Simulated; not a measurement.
# ZnPbGe2, PBE0: a self-consistent calculation at fixed positions

Program: an electronic-structure code (development build), plane waves with its own PAW datasets. The cell is a known structure type with other elements put in, then strained and with its atoms displaced. It was generated, and needn't be a real material.

## Input

Lengths are in Å, energies in eV and positions fractional. Keys for the starting density, mixing and convergence are left out.

```yaml
crystal:
  lattice:
    - [-0.002938, 3.547245, 3.571199]
    - [3.582084, -0.011149, 3.57941]
    - [3.555959, 3.52933, 0.014977]
  atoms:
    - { symbol: Zn, position: [0.981164, 0.986152, 0.03317] }
    - { symbol: Pb, position: [0.472482, 0.49732, 0.531682] }
    - { symbol: Ge, position: [0.292447, 0.261555, 0.219808] }
    - { symbol: Ge, position: [0.776421, 0.772679, 0.727836] }
kpoints:
  mp_grid: { grid: [3, 3, 3], shift: [0, 0, 0] }
magnetization:
  spin_polarized: false
scf:
  occupations: { method: fermi_dirac }
hamiltonian:
  pseudopotentials: { kind: paw }
  xc: pbe0
basis:
  ecutwfc: 420
```

## Result

The hybrid ran on the mesh above. Its free energy and density were then corrected to a 5×4×5 mesh, by adding the change that a PBE run showed between the two meshes.

- Free energy: -23815.8185 eV per cell, -5953.9546 eV per atom (its zero depends on the PAW datasets)
- Valence electrons: 54
- k-points at the start of the run: 14
- Spin: not polarised

Electrons near each atom are the smooth valence density's integral over a sphere (radii in Å: Zn 1.40, Pb 1.40, Ge 1.40). The spheres may overlap, only waves up to 11 Å⁻¹ are summed, and the values aren't ionic charges.

| Atom | Electrons |
|---|---|
| Zn 1 | 10.94 |
| Pb 2 | 12.01 |
| Ge 3 | 12.61 |
| Ge 4 | 12.61 |

Long-wave Fourier components of the smooth valence density, as its integral over the cell times exp(-iG·r), in electrons:

| h k l | d, Å | Re | Im |
|---|---|---|---|
| 0 1 0 | 4.129 | 0.72 | 0.62 |
| 1 0 0 | 4.116 | -1.04 | -0.25 |
| 1 1 1 | 4.112 | -0.22 | 0.09 |
| 0 0 1 | 4.089 | 0.54 | -0.01 |
| 0 1 1 | 3.570 | -3.25 | -3.89 |
| 1 1 0 | 3.568 | -2.36 | 10.2 |
| 1 0 1 | 3.544 | -3.12 | 0.04 |
| 1 2 1 | 2.532 | 30.4 | -3.86 |
| 1 -1 0 | 2.526 | 30.7 | -0.67 |
| 2 1 1 | 2.517 | 29.5 | -4.43 |
| 1 0 -1 | 2.515 | 28.7 | -1.72 |
| 0 1 -1 | 2.512 | 29.7 | -1.10 |
| 1 1 2 | 2.505 | 30.4 | -2.75 |
| 0 2 1 | 2.160 | 0.54 | 0.66 |

This state isn't known to be the ground state.
